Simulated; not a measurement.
# CsCuCl3, r2SCAN: a self-consistent calculation at fixed positions

Program: an electronic-structure code (development build), plane waves with its own PAW datasets. The cell is a known structure type with other elements put in, at an estimated volume. It was generated, and needn't be a real material.

## Input

Lengths are in Å, energies in eV and positions fractional. Keys for the starting density, mixing and convergence are left out.

```yaml
crystal:
  lattice:
    - [5.23954, 0.0, 0.0]
    - [0.0, 5.23954, 0.0]
    - [0.0, 0.0, 5.23954]
  atoms:
    - { symbol: Cs, position: [0.0, 0.0, 0.0] }
    - { symbol: Cu, position: [0.5, 0.5, 0.5] }
    - { symbol: Cl, position: [0.0, 0.5, 0.5] }
    - { symbol: Cl, position: [0.5, 0.0, 0.5] }
    - { symbol: Cl, position: [0.5, 0.5, 0.0] }
kpoints:
  mp_grid: { grid: [4, 4, 4], shift: [0.5, 0.5, 0.5] }
magnetization:
  spin_polarized: false
scf:
  occupations: { method: fermi_dirac, width: 0.0293 }
  lower_state_search: "off"
hamiltonian:
  pseudopotentials: { kind: paw }
  xc: r2scan
basis:
  ecutwfc: 500
```

## Result

- Free energy: -15574.0613 eV per cell, -3114.8123 eV per atom (its zero depends on the PAW datasets)
- Energy extrapolated to zero smearing: -15574.0524 eV per cell
- Valence electrons: 49
- k-points at the start of the run: 4
- Spin: not polarised

Electrons near each atom are the smooth valence density's integral over a sphere (radii in Å: Cs 1.40, Cu 1.40, Cl 1.28). The spheres may overlap, only waves up to 11 Å⁻¹ are summed, and the values aren't ionic charges.

| Atom | Electrons |
|---|---|
| Cs 1 | 6.65 |
| Cu 2 | 17.89 |
| Cl 3 | 6.15 |
| Cl 4 | 6.15 |
| Cl 5 | 6.15 |

Long-wave Fourier components of the smooth valence density, as the integral over the cell of the density times exp(-iG·r), in electrons:

| h k l | d, Å | Re | Im |
|---|---|---|---|
| 0 0 1 | 5.239 | -16.6 | 0.00 |
| 0 1 0 | 5.239 | -16.6 | 0.00 |
| 1 0 0 | 5.239 | -16.6 | 0.00 |
| 0 1 1 | 3.705 | 15.3 | 0.00 |
| 0 1 -1 | 3.705 | 15.3 | 0.00 |
| 1 0 1 | 3.705 | 15.3 | 0.00 |
| 1 0 -1 | 3.705 | 15.3 | 0.00 |
| 1 1 0 | 3.705 | 15.3 | 0.00 |
| 1 -1 0 | 3.705 | 15.3 | 0.00 |
| 1 1 1 | 3.025 | -0.84 | 0.00 |
| 1 1 -1 | 3.025 | -0.84 | 0.00 |
| 1 -1 1 | 3.025 | -0.84 | 0.00 |
| 1 -1 -1 | 3.025 | -0.84 | 0.00 |
| 0 0 2 | 2.620 | 24.0 | 0.00 |

This state isn't known to be the ground state.
